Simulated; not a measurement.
# KAg2S4Ba, r2SCAN: a self-consistent calculation at fixed positions

Program: an electronic-structure code (development build), plane waves with its own PAW datasets. The cell is a known structure type with other elements put in, at an estimated volume. It was generated, and needn't be a real material.

## Input

Lengths are in Å, energies in eV and positions fractional. Keys for the starting density, mixing and convergence are left out.

```yaml
crystal:
  lattice:
    - [-3.550226, 3.550226, 4.350393]
    - [3.550226, -3.550226, 4.350393]
    - [3.550226, 3.550226, -4.350393]
  atoms:
    - { symbol: K, position: [0.0, 0.0, 0.0] }
    - { symbol: Ag, position: [0.75, 0.25, 0.5] }
    - { symbol: Ag, position: [0.25, 0.75, 0.5] }
    - { symbol: S, position: [0.857, 0.459, 0.0] }
    - { symbol: S, position: [0.541, 0.541, 0.398] }
    - { symbol: S, position: [0.459, 0.857, 0.0] }
    - { symbol: S, position: [0.143, 0.143, 0.602] }
    - { symbol: Ba, position: [0.5, 0.5, 0.0] }
kpoints:
  mp_grid: { grid: [3, 3, 4], shift: [0.5, 0.5, 0.0] }
magnetization:
  spin_polarized: false
scf:
  occupations: { method: fermi_dirac, width: 0.0395 }
  lower_state_search: "off"
hamiltonian:
  pseudopotentials: { kind: paw }
  xc: r2scan
basis:
  ecutwfc: 500
```

## Result

- Free energy: -26337.9400 eV per cell, -3292.2425 eV per atom (its zero depends on the PAW datasets)
- Energy extrapolated to zero smearing: -26337.9223 eV per cell
- Valence electrons: 81
- k-points at the start of the run: 14
- Spin: not polarised

Electrons near each atom are the smooth valence density's integral over a sphere (radii in Å: K 1.40, Ag 1.40, S 1.32, Ba 1.40). The spheres may overlap, only waves up to 11 Å⁻¹ are summed, and the values aren't ionic charges.

| Atom | Electrons |
|---|---|
| K 1 | 7.81 |
| Ag 2 | 17.84 |
| Ag 3 | 17.84 |
| S 4 | 5.32 |
| S 5 | 5.32 |
| S 6 | 5.32 |
| S 7 | 5.32 |
| Ba 8 | 7.93 |

Long-wave Fourier components of the smooth valence density, as its integral over the cell times exp(-iG·r), in electrons:

| h k l | d, Å | Re | Im |
|---|---|---|---|
| 0 1 0 | 5.501 | -3.05 | 0.00 |
| 0 1 -1 | 5.501 | -3.05 | 0.00 |
| 1 0 0 | 5.501 | -3.05 | 0.00 |
| 1 0 -1 | 5.501 | -3.05 | 0.00 |
| 0 0 1 | 5.021 | -16.9 | 0.00 |
| 1 -1 0 | 5.021 | -16.9 | 0.00 |
| 1 1 -1 | 4.350 | -25.1 | 0.00 |
| 1 -1 1 | 3.550 | 27.5 | 0.00 |
| 1 -1 -1 | 3.550 | 27.5 | 0.00 |
| 0 2 -1 | 3.288 | 35.7 | 10.1 |
| 1 1 0 | 3.288 | 35.7 | -10.1 |
| 1 1 -2 | 3.288 | 35.7 | -10.1 |
| 2 0 -1 | 3.288 | 35.7 | 10.1 |
| 0 1 1 | 2.983 | 3.01 | 5.01 |

This state isn't known to be the ground state.
